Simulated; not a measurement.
# H2I2Sr, r2SCAN: a self-consistent calculation at fixed positions

Program: an electronic-structure code (development build), plane waves with its own PAW datasets. The cell is a known structure type with other elements put in, then strained and with its atoms displaced. It was generated, and needn't be a real material.

## Input

Lengths are in Å, energies in eV and positions fractional. Keys for the starting density, mixing and convergence are left out.

```yaml
crystal:
  lattice:
    - [2.893917, 4.743786, 0.002474]
    - [-2.804032, 4.691892, 0.054132]
    - [-0.053897, 0.034098, 5.926133]
  atoms:
    - { symbol: H, position: [0.331635, 0.333102, 0.073659] }
    - { symbol: H, position: [0.676382, 0.703446, 0.923897] }
    - { symbol: I, position: [0.341197, 0.292291, 0.435479] }
    - { symbol: I, position: [0.648554, 0.634915, 0.525054] }
    - { symbol: Sr, position: [0.988495, 0.002223, 0.007498] }
kpoints:
  mp_grid: { grid: [4, 4, 3], shift: [0.0, 0.0, 0.5] }
magnetization:
  spin_polarized: false
scf:
  occupations: { method: fermi_dirac }
  lower_state_search: "off"
hamiltonian:
  pseudopotentials: { kind: paw }
  xc: r2scan
basis:
  ecutwfc: 500
```

## Result

- Free energy: -18641.4411 eV per cell, -3728.2882 eV per atom (its zero depends on the PAW datasets)
- Energy extrapolated to zero smearing: -18641.3776 eV per cell
- Valence electrons: 46
- k-points at the start of the run: 26
- Spin: not polarised

Electrons near each atom are the smooth valence density's integral over a sphere (radii in Å: H 0.66, I 1.40, Sr 1.40). The spheres may overlap, only waves up to 11 Å⁻¹ are summed, and the values aren't ionic charges.

| Atom | Electrons |
|---|---|
| H 1 | 0.53 |
| H 2 | 0.53 |
| I 3 | 15.04 |
| I 4 | 15.04 |
| Sr 5 | 7.82 |

Long-wave Fourier components of the smooth valence density, as its integral over the cell times exp(-iG·r), in electrons:

| h k l | d, Å | Re | Im |
|---|---|---|---|
| 0 0 1 | 5.925 | -18.7 | -3.80 |
| 1 0 0 | 4.918 | -9.74 | 0.11 |
| 0 1 0 | 4.836 | -6.67 | -2.86 |
| 1 1 0 | 4.717 | -6.46 | -2.68 |
| 1 0 -1 | 3.802 | 24.1 | -0.96 |
| 0 1 1 | 3.787 | 9.24 | 1.53 |
| 1 0 1 | 3.766 | 11.8 | 1.36 |
| 1 1 1 | 3.712 | 20.1 | 6.23 |
| 0 1 -1 | 3.708 | 22.1 | 2.00 |
| 1 1 -1 | 3.669 | 8.44 | 1.40 |
| 0 0 2 | 2.962 | 21.9 | 3.80 |
| 1 -1 0 | 2.848 | 24.3 | -3.21 |
| 2 1 0 | 2.775 | 23.1 | 5.67 |
| 1 2 0 | 2.731 | 21.5 | 8.52 |

This state isn't known to be the ground state.
